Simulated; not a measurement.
# CrOSc3, HSE06: a self-consistent calculation at fixed positions

Program: an electronic-structure code (development build), plane waves with its own PAW datasets. The cell is a known structure type with other elements put in, then strained and with its atoms displaced. It was generated, and needn't be a real material.

## Input

Lengths are in Å, energies in eV and positions fractional. Keys for the starting density, mixing and convergence are left out.

```yaml
crystal:
  lattice:
    - [4.421229, 0.076934, -0.177131]
    - [0.076934, 4.292809, 0.059598]
    - [-0.177131, 0.059598, 4.422367]
  atoms:
    - { symbol: Cr, position: [0.990421, 0.979714, 0.982353], spin: 3.0 }
    - { symbol: O, position: [0.516132, 0.491406, 0.481423] }
    - { symbol: Sc, position: [0.998805, 0.492175, 0.489843] }
    - { symbol: Sc, position: [0.50495, 0.992615, 0.515148] }
    - { symbol: Sc, position: [0.479452, 0.511877, 0.995439] }
kpoints:
  mp_grid: { grid: [2, 3, 2], shift: [0, 0, 0] }
magnetization:
  spin_polarized: true
scf:
  occupations: { method: fermi_dirac }
hamiltonian:
  pseudopotentials: { kind: paw }
  xc: hse06
basis:
  ecutwfc: 420
```

## Result

The hybrid ran on the mesh above. Its free energy and density were then corrected to a 4×4×4 mesh, by adding the change that a PBE run showed between the two meshes.

- Free energy: -10354.9667 eV per cell, -2070.9933 eV per atom (its zero depends on the PAW datasets)
- Valence electrons: 53
- k-points at the start of the run: 8
- Spin: collinear
- Total spin moment of the cell: about 3.0 μB

Electrons near each atom are the smooth valence density's integral over a sphere (radii in Å: Cr 1.40, O 0.95, Sc 1.40). The spheres may overlap, only waves up to 11 Å⁻¹ are summed, and the values aren't ionic charges. The spin moments are the program's own, from other spheres that don't overlap.

| Atom | Electrons | Spin moment, μB |
|---|---|---|
| Cr 1 | 13.10 | 3.92 |
| O 2 | 5.81 | 0.02 |
| Sc 3 | 9.68 | -0.01 |
| Sc 4 | 9.73 | -0.01 |
| Sc 5 | 9.68 | -0.03 |

Long-wave Fourier components of the smooth valence density, as its integral over the cell times exp(-iG·r), in electrons:

| h k l | d, Å | Re | Im |
|---|---|---|---|
| 0 0 1 | 4.410 | -1.80 | 1.20 |
| 1 0 0 | 4.408 | -1.73 | 0.46 |
| 0 1 0 | 4.290 | -1.83 | 1.78 |
| 1 0 -1 | 3.252 | 7.60 | -1.41 |
| 1 1 0 | 3.133 | 7.39 | 1.46 |
| 0 1 1 | 3.121 | 7.19 | 4.38 |
| 0 1 -1 | 3.031 | 7.65 | -0.47 |
| 1 -1 0 | 3.019 | 7.36 | 0.66 |
| 1 0 1 | 2.999 | 7.44 | -0.53 |
| 1 1 -1 | 2.598 | 20.7 | 2.04 |
| 1 -1 -1 | 2.584 | 20.6 | 0.12 |
| 1 1 1 | 2.512 | 19.7 | 2.78 |
| 1 -1 1 | 2.407 | 19.1 | 0.90 |
| 0 0 2 | 2.205 | 24.3 | 2.43 |

This state isn't known to be the ground state. A hybrid can settle in a wrong state on a partly filled d or f shell, so these values are doubtful.
